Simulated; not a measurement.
# CdDyS2, PBE: a self-consistent calculation at fixed positions

Program: an electronic-structure code (development build), plane waves with its own PAW datasets. The cell is a known structure type with other elements put in, then strained and with its atoms displaced. It was generated, and needn't be a real material.

## Input

Lengths are in Å, energies in eV and positions fractional. Keys for the starting density, mixing and convergence are left out.

```yaml
crystal:
  lattice:
    - [2.102809, 3.434867, 0.059411]
    - [-1.941819, 3.34192, 0.008135]
    - [-1.902677, 1.15357, 7.090169]
  atoms:
    - { symbol: Cd, position: [0.99831, 0.991477, 0.008014] }
    - { symbol: Dy, position: [0.492591, 0.014303, 0.498904] }
    - { symbol: S, position: [0.248938, 0.516847, 0.70592] }
    - { symbol: S, position: [0.715225, 0.530278, 0.277715] }
kpoints:
  mp_grid: { grid: [5, 6, 3], shift: [0.5, 0.5, 0.0] }
magnetization:
  spin_polarized: false
scf:
  occupations: { method: fermi_dirac }
  lower_state_search: "off"
hamiltonian:
  pseudopotentials: { kind: paw }
  xc: pbe
basis:
  ecutwfc: 420
```

## Result

- Free energy: -20665.0164 eV per cell, -5166.2541 eV per atom (its zero depends on the PAW datasets)
- Energy extrapolated to zero smearing: -20664.6196 eV per cell
- Valence electrons: 52
- k-points at the start of the run: 45
- Spin: not polarised

Electrons near each atom are the smooth valence density's integral over a sphere (radii in Å: Cd 1.40, Dy 1.40, S 1.32). The spheres may overlap, only waves up to 11 Å⁻¹ are summed, and the values aren't ionic charges.

| Atom | Electrons |
|---|---|
| Cd 1 | 18.45 |
| Dy 2 | 17.95 |
| S 3 | 5.34 |
| S 4 | 5.33 |

Long-wave Fourier components of the smooth valence density, as its integral over the cell times exp(-iG·r), in electrons:

| h k l | d, Å | Re | Im |
|---|---|---|---|
| 0 0 1 | 7.102 | -2.03 | -1.15 |
| 0 0 2 | 3.551 | 22.7 | -1.94 |
| 1 0 0 | 3.513 | 0.02 | -0.58 |
| 0 1 1 | 3.352 | 2.51 | 1.00 |
| 1 1 0 | 3.333 | 1.16 | 1.50 |
| 1 0 -1 | 3.330 | 21.9 | 1.05 |
| 0 1 0 | 3.251 | 21.4 | 0.46 |
| 1 1 1 | 3.244 | 21.5 | -0.39 |
| 1 0 1 | 2.994 | 31.3 | 1.02 |
| 0 1 2 | 2.852 | 29.3 | -1.71 |
| 1 1 -1 | 2.833 | 29.5 | 0.46 |
| 1 0 -2 | 2.682 | 2.97 | 1.02 |
| 1 1 2 | 2.675 | 2.36 | 0.00 |
| 0 1 -1 | 2.673 | 1.50 | 2.26 |

This state isn't known to be the ground state.
